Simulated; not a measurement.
# Rb2TeSCl5, PBE: a self-consistent calculation at fixed positions

Program: an electronic-structure code (development build), plane waves with its own PAW datasets. The cell is a crystal's, with a point defect. It was generated, and needn't be a real material.

## Input

Lengths are in Å, energies in eV and positions fractional. Keys for the starting density, mixing and convergence are left out.

```yaml
crystal:
  lattice:
    - [-0.017144, 5.195243, 5.134153]
    - [5.190422, -0.017361, 5.13437]
    - [5.133621, 5.138659, 0.039439]
  atoms:
    - { symbol: Rb, position: [0.26908, 0.243693, 0.233086] }
    - { symbol: Rb, position: [0.754465, 0.727897, 0.76125] }
    - { symbol: Te, position: [0.980107, 0.008084, 0.00716] }
    - { symbol: S, position: [0.766353, 0.265617, 0.236623] }
    - { symbol: Cl, position: [0.224128, 0.766865, 0.222939] }
    - { symbol: Cl, position: [0.245376, 0.724901, 0.769986] }
    - { symbol: Cl, position: [0.780665, 0.210105, 0.757756] }
    - { symbol: Cl, position: [0.264585, 0.233704, 0.763488] }
    - { symbol: Cl, position: [0.775627, 0.744158, 0.233937] }
kpoints:
  mp_grid: { grid: [3, 3, 3], shift: [0.5, 0.5, 0.0] }
magnetization:
  spin_polarized: false
scf:
  occupations: { method: gaussian, width: 0.0509 }
  lower_state_search: "off"
hamiltonian:
  pseudopotentials: { kind: paw }
  xc: pbe
basis:
  ecutwfc: 420
```

## Result

- Free energy: -19822.7030 eV per cell, -2202.5226 eV per atom (its zero depends on the PAW datasets)
- Energy extrapolated to zero smearing: -19822.6962 eV per cell
- Valence electrons: 75
- k-points at the start of the run: 14
- Spin: not polarised

Electrons near each atom are the smooth valence density's integral over a sphere (radii in Å: Rb 1.40, Te 1.40, S 1.32, Cl 1.28). The spheres may overlap, only waves up to 11 Å⁻¹ are summed, and the values aren't ionic charges.

| Atom | Electrons |
|---|---|
| Rb 1 | 7.44 |
| Rb 2 | 7.44 |
| Te 3 | 14.06 |
| S 4 | 5.13 |
| Cl 5 | 6.25 |
| Cl 6 | 6.16 |
| Cl 7 | 6.26 |
| Cl 8 | 6.16 |
| Cl 9 | 6.22 |

Long-wave Fourier components of the smooth valence density, as its integral over the cell times exp(-iG·r), in electrons:

| h k l | d, Å | Re | Im |
|---|---|---|---|
| 0 1 0 | 5.979 | 13.7 | 0.34 |
| 1 0 0 | 5.978 | 15.8 | 0.51 |
| 1 1 1 | 5.953 | 13.5 | 1.43 |
| 0 0 1 | 5.892 | 18.1 | 0.48 |
| 1 0 1 | 5.175 | 10.2 | -0.69 |
| 0 1 1 | 5.170 | 11.3 | -0.45 |
| 1 1 0 | 5.114 | 9.60 | 2.15 |
| 1 -1 0 | 3.684 | 13.2 | -0.18 |
| 2 1 1 | 3.652 | 11.4 | 1.56 |
| 1 2 1 | 3.650 | 12.7 | 2.23 |
| 1 1 2 | 3.632 | 13.1 | -1.17 |
| 0 1 -1 | 3.624 | 11.1 | 0.63 |
| 1 0 -1 | 3.622 | 12.8 | 1.38 |
| 2 0 1 | 3.134 | 5.90 | 0.87 |

This state isn't known to be the ground state.
